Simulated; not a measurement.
# Rb2TiCl4, r2SCAN with spin-orbit coupling: a self-consistent calculation at fixed positions

Program: an electronic-structure code (development build), plane waves with its own PAW datasets. The cell is a known structure type with other elements put in, at an estimated volume. It was generated, and needn't be a real material.

## Input

Lengths are in Å, energies in eV and positions fractional. Keys for the starting density, mixing and convergence are left out.

```yaml
crystal:
  lattice:
    - [0.0, 5.152213, 0.0]
    - [5.152213, 0.0, 0.0]
    - [2.576106, 2.576106, -7.90016]
  atoms:
    - { symbol: Rb, position: [0.362, 0.362, 0.276] }
    - { symbol: Rb, position: [0.638, 0.638, 0.724] }
    - { symbol: Ti, position: [0.0, 0.0, 0.0], spin: 1, spin_axis: [0.29611, 0.29611, -0.90809] }
    - { symbol: Cl, position: [0.6544, 0.1544, 0.6912] }
    - { symbol: Cl, position: [0.1544, 0.6544, 0.6912] }
    - { symbol: Cl, position: [0.3456, 0.8456, 0.3088] }
    - { symbol: Cl, position: [0.8456, 0.3456, 0.3088] }
kpoints:
  mp_grid: { grid: [4, 4, 3], shift: [0.5, 0.5, 0.0] }
magnetization:
  noncollinear: true
  spin_orbit: true
scf:
  occupations: { method: fermi_dirac, width: 0.1455 }
hamiltonian:
  pseudopotentials: { kind: paw_fr }
  xc: r2scan
basis:
  ecutwfc: 500
```

## Result

- Free energy: -13387.4046 eV per cell, -1912.4864 eV per atom (its zero depends on the PAW datasets)
- Energy extrapolated to zero smearing: -13387.3514 eV per cell
- Valence electrons: 58
- k-points at the start of the run: 16
- Spin: spinor wavefunctions
- Total spin moment of the cell: about (0.6, 0.6, -1.9) μB

Electrons near each atom are the smooth valence density's integral over a sphere (radii in Å: Rb 1.40, Ti 1.40, Cl 1.28). The spheres may overlap, only waves up to 11 Å⁻¹ are summed, and the values aren't ionic charges. The spin moments are the program's own, under a smooth weight round each atom that overlaps its neighbours', so an atom can show some of a neighbour's spin and they needn't add up to the total.

| Atom | Electrons | Spin moment (x, y, z), μB |
|---|---|---|
| Rb 1 | 7.76 | 0.00, 0.00, 0.00 |
| Rb 2 | 7.76 | 0.00, 0.00, 0.00 |
| Ti 3 | 10.15 | 0.49, 0.49, -1.51 |
| Cl 4 | 6.27 | -0.01, -0.01, 0.03 |
| Cl 5 | 6.27 | -0.01, -0.01, 0.03 |
| Cl 6 | 6.27 | -0.01, -0.01, 0.03 |
| Cl 7 | 6.27 | -0.01, -0.01, 0.03 |

Long-wave Fourier components of the smooth valence density, as its integral over the cell times exp(-iG·r), in electrons:

| h k l | d, Å | Re | Im |
|---|---|---|---|
| 0 0 1 | 7.900 | -1.32 | 0.00 |
| 0 1 0 | 4.898 | 0.94 | 0.00 |
| 1 0 0 | 4.898 | 0.94 | 0.00 |
| 0 1 1 | 4.898 | 0.94 | 0.00 |
| 1 0 1 | 4.898 | 0.94 | 0.00 |
| 0 0 2 | 3.950 | -16.9 | 0.00 |
| 0 1 -1 | 3.683 | 17.3 | 0.00 |
| 1 0 -1 | 3.683 | 17.3 | 0.00 |
| 0 1 2 | 3.683 | 17.3 | 0.00 |
| 1 0 2 | 3.683 | 17.3 | 0.00 |
| 1 -1 0 | 3.643 | 0.59 | 0.00 |
| 1 1 1 | 3.643 | 0.59 | 0.00 |
| 1 1 0 | 3.308 | 11.9 | 0.00 |
| 1 -1 1 | 3.308 | 11.9 | 0.00 |

This state isn't known to be the ground state.
